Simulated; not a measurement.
# HfGeSe4Li2, r2SCAN: a self-consistent calculation at fixed positions

Program: an electronic-structure code (development build), plane waves with its own PAW datasets. The cell is a known structure type with other elements put in, at an estimated volume, with no exact symmetry. It was generated, and needn't be a real material.

## Input

Lengths are in Å, energies in eV and positions fractional. Keys for the starting density, mixing and convergence are left out.

```yaml
crystal:
  lattice:
    - [-3.35862814, 3.34743193, 3.95256814]
    - [3.31252641, -3.33339234, 3.90142349]
    - [3.37890665, 3.35366985, -3.94062835]
  atoms:
    - { symbol: Hf, position: [0.985523, 0.956491, 0.97873] }
    - { symbol: Ge, position: [0.495258, 0.431921, 0.989426] }
    - { symbol: Se, position: [0.413846, 0.487412, 0.610508] }
    - { symbol: Se, position: [0.506028, 0.087766, 0.026759] }
    - { symbol: Se, position: [0.886659, 0.899779, 0.406379] }
    - { symbol: Se, position: [0.150348, 0.560879, 0.007032] }
    - { symbol: Li, position: [0.735059, 0.24957, 0.500743] }
    - { symbol: Li, position: [0.27095, 0.739046, 0.476647] }
kpoints:
  mp_grid: { grid: [4, 4, 4], shift: [0.0, 0.0, 0.0] }
magnetization:
  spin_polarized: false
scf:
  occupations: { method: fermi_dirac, width: 0.0353 }
  lower_state_search: "off"
hamiltonian:
  pseudopotentials: { kind: paw }
  xc: r2scan
basis:
  ecutwfc: 500
```

## Result

- Free energy: -42362.2346 eV per cell, -5295.2793 eV per atom (its zero depends on the PAW datasets)
- Energy extrapolated to zero smearing: -42362.2234 eV per cell
- Valence electrons: 110
- k-points at the start of the run: 36
- Spin: not polarised

Electrons near each atom are the smooth valence density's integral over a sphere (radii in Å: Hf 1.40, Ge 1.40, Se 1.40, Li 1.40). The spheres may overlap, only waves up to 11 Å⁻¹ are summed, and the values aren't ionic charges.

| Atom | Electrons |
|---|---|
| Hf 1 | 23.52 |
| Ge 2 | 13.12 |
| Se 3 | 15.13 |
| Se 4 | 15.22 |
| Se 5 | 15.04 |
| Se 6 | 15.14 |
| Li 7 | 2.90 |
| Li 8 | 3.10 |

Long-wave Fourier components of the smooth valence density, as its integral over the cell times exp(-iG·r), in electrons:

| h k l | d, Å | Re | Im |
|---|---|---|---|
| 1 0 -1 | 5.123 | -3.42 | -1.90 |
| 1 0 0 | 5.107 | 2.35 | -7.16 |
| 0 1 -1 | 5.088 | 6.16 | 7.39 |
| 0 1 0 | 5.064 | 6.35 | 6.03 |
| 0 0 1 | 4.749 | 33.5 | 1.53 |
| 1 -1 0 | 4.720 | 29.6 | -0.48 |
| 1 1 -1 | 3.927 | -2.35 | 5.32 |
| 1 -1 1 | 3.350 | -9.24 | -6.08 |
| 1 -1 -1 | 3.345 | -3.71 | -17.5 |
| 2 0 -1 | 3.035 | 33.5 | -28.2 |
| 1 1 -2 | 3.035 | 22.0 | 29.4 |
| 1 1 0 | 3.018 | 28.3 | 44.3 |
| 0 2 -1 | 3.003 | 25.2 | -17.3 |
| 1 0 -2 | 2.811 | 16.1 | -27.3 |

This state isn't known to be the ground state.
